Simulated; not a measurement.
# Lu4B8Co12, r2SCAN: a self-consistent calculation at fixed positions

Program: an electronic-structure code (development build), plane waves with its own PAW datasets. The cell is a crystal's, with a point defect. It was generated, and needn't be a real material.

## Input

Lengths are in Å, energies in eV and positions fractional. Keys for the starting density, mixing and convergence are left out.

```yaml
crystal:
  lattice:
    - [2.542548, 4.508134, -3.233038]
    - [-2.595951, 4.356374, 2.974663]
    - [4.989139, -0.213426, 6.085679]
  atoms:
    - { symbol: Lu, position: [0.017316, 0.006865, 0.007679] }
    - { symbol: Lu, position: [0.489608, 0.497639, 0.48745] }
    - { symbol: Lu, position: [0.260952, 0.748947, 0.739615] }
    - { symbol: Lu, position: [0.755954, 0.232916, 0.263621] }
    - { symbol: B, position: [0.058436, 0.574571, 0.248299] }
    - { symbol: B, position: [0.59246, 0.046778, 0.757563] }
    - { symbol: B, position: [0.326143, 0.388159, 0.979259] }
    - { symbol: Co, position: [0.837835, 0.817811, 0.501829] }
    - { symbol: B, position: [0.150638, 0.155167, 0.48694] }
    - { symbol: B, position: [0.685022, 0.656673, 0.998841] }
    - { symbol: B, position: [0.418864, 0.924407, 0.224703] }
    - { symbol: B, position: [0.883594, 0.41078, 0.729231] }
    - { symbol: Co, position: [0.109933, 0.876775, 0.397933] }
    - { symbol: Co, position: [0.626579, 0.374308, 0.883695] }
    - { symbol: Co, position: [0.367026, 0.634978, 0.114041] }
    - { symbol: Co, position: [0.892993, 0.074459, 0.634513] }
    - { symbol: Co, position: [0.226126, 0.256829, 0.273404] }
    - { symbol: B, position: [0.979394, 0.53112, 0.50545] }
    - { symbol: Co, position: [0.731924, 0.742846, 0.743393] }
    - { symbol: Co, position: [0.509176, 0.993237, 0.993439] }
    - { symbol: Co, position: [0.001408, 0.499352, 0.994169] }
    - { symbol: Co, position: [0.504448, 0.020173, 0.491623] }
    - { symbol: Co, position: [0.259467, 0.250901, 0.757606] }
    - { symbol: Co, position: [0.74095, 0.749387, 0.271627] }
kpoints:
  mp_grid: { grid: [3, 3, 3], shift: [0.0, 0.0, 0.5] }
magnetization:
  spin_polarized: false
scf:
  occupations: { method: fermi_dirac }
  lower_state_search: "off"
hamiltonian:
  pseudopotentials: { kind: paw }
  xc: r2scan
basis:
  ecutwfc: 500
```

## Result

- Free energy: -121805.3386 eV per cell, -5075.2224 eV per atom (its zero depends on the PAW datasets)
- Energy extrapolated to zero smearing: -121805.0573 eV per cell
- Valence electrons: 328
- k-points at the start of the run: 14
- Spin: not polarised

Electrons near each atom are the smooth valence density's integral over a sphere (radii in Å: Lu 1.40, B 1.15, Co 1.39). The spheres may overlap, only waves up to 11 Å⁻¹ are summed, and the values aren't ionic charges.

| Atom | Electrons |
|---|---|
| Lu 1 | 22.90 |
| Lu 2 | 22.97 |
| Lu 3 | 23.03 |
| Lu 4 | 22.96 |
| B 5 | 2.81 |
| B 6 | 2.99 |
| B 7 | 3.05 |
| Co 8 | 19.08 |
| B 9 | 3.16 |
| B 10 | 2.87 |
| B 11 | 2.89 |
| B 12 | 2.74 |
| Co 13 | 17.59 |
| Co 14 | 17.25 |
| Co 15 | 17.30 |
| Co 16 | 17.59 |
| Co 17 | 17.31 |
| B 18 | 2.86 |
| Co 19 | 17.58 |
| Co 20 | 17.25 |
| Co 21 | 17.26 |
| Co 22 | 17.21 |
| Co 23 | 17.05 |
| Co 24 | 17.73 |

Long-wave Fourier components of the smooth valence density, as its integral over the cell times exp(-iG·r), in electrons:

| h k l | d, Å | Re | Im |
|---|---|---|---|
| 0 0 1 | 7.717 | -7.09 | 0.82 |
| 1 0 0 | 5.980 | -4.99 | 9.35 |
| 0 1 0 | 5.818 | 22.4 | 15.3 |
| 1 0 -1 | 5.189 | 0.28 | -8.93 |
| 0 1 1 | 4.910 | -26.1 | -13.3 |
| 1 1 0 | 4.426 | 20.9 | 11.4 |
| 0 1 -1 | 4.420 | -0.87 | -14.1 |
| 1 0 1 | 4.370 | 20.2 | -16.1 |
| 1 -1 0 | 3.954 | 30.2 | 4.62 |
| 1 1 -1 | 3.920 | -3.78 | -18.4 |
| 0 0 2 | 3.859 | 7.03 | 12.7 |
| 1 -1 -1 | 3.827 | -36.7 | 3.20 |
| 1 1 1 | 3.764 | -4.16 | -19.0 |
| 1 0 -2 | 3.538 | 1.22 | 10.7 |

This state isn't known to be the ground state.
